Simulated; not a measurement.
# Ge, r2SCAN0: a self-consistent calculation at fixed positions

Program: an electronic-structure code (development build), plane waves with its own PAW datasets. The cell is a known structure type with other elements put in, at an estimated volume. It was generated, and needn't be a real material.

## Input

Lengths are in Å, energies in eV and positions fractional. Keys for the starting density, mixing and convergence are left out.

```yaml
crystal:
  lattice:
    - [0.0, 2.068076, 2.068076]
    - [2.068076, 0.0, 2.068076]
    - [2.068076, 2.068076, 0.0]
  atoms:
    - { symbol: Ge, position: [0.0, 0.0, 0.0] }
kpoints:
  mp_grid: { grid: [5, 5, 5], shift: [0, 0, 0] }
magnetization:
  spin_polarized: false
scf:
  occupations: { method: fermi_dirac, width: 0.0684 }
hamiltonian:
  pseudopotentials: { kind: paw }
  xc: r2scan0
basis:
  ecutwfc: 500
```

## Result

The hybrid ran on the mesh above. Its free energy and density were then corrected to a 7×7×7 mesh, by adding the change that an r2SCAN run showed between the two meshes.

- Free energy: -4301.2444 eV per cell, -4301.2444 eV per atom (its zero depends on the PAW datasets)
- Valence electrons: 14
- k-points at the start of the run: 10
- Spin: not polarised

Electrons near each atom are the smooth valence density's integral over a sphere (radii in Å: Ge 1.40). The spheres may overlap, only waves up to 11 Å⁻¹ are summed, and the values aren't ionic charges.

| Atom | Electrons |
|---|---|
| Ge 1 | 12.83 |

Long-wave Fourier components of the smooth valence density, as its integral over the cell times exp(-iG·r), in electrons:

| h k l | d, Å | Re | Im |
|---|---|---|---|
| 0 0 1 | 2.388 | 8.32 | 0.00 |
| 0 1 0 | 2.388 | 8.32 | 0.00 |
| 1 0 0 | 2.388 | 8.32 | 0.00 |
| 1 1 1 | 2.388 | 8.32 | 0.00 |
| 0 1 1 | 2.068 | 7.46 | 0.00 |
| 1 0 1 | 2.068 | 7.46 | 0.00 |
| 1 1 0 | 2.068 | 7.46 | 0.00 |
| 0 1 -1 | 1.462 | 5.51 | 0.00 |
| 1 0 -1 | 1.462 | 5.51 | 0.00 |
| 1 1 2 | 1.462 | 5.51 | 0.00 |
| 1 2 1 | 1.462 | 5.51 | 0.00 |
| 1 -1 0 | 1.462 | 5.51 | 0.00 |
| 2 1 1 | 1.462 | 5.51 | 0.00 |
| 0 1 2 | 1.247 | 4.57 | 0.00 |

This state isn't known to be the ground state.
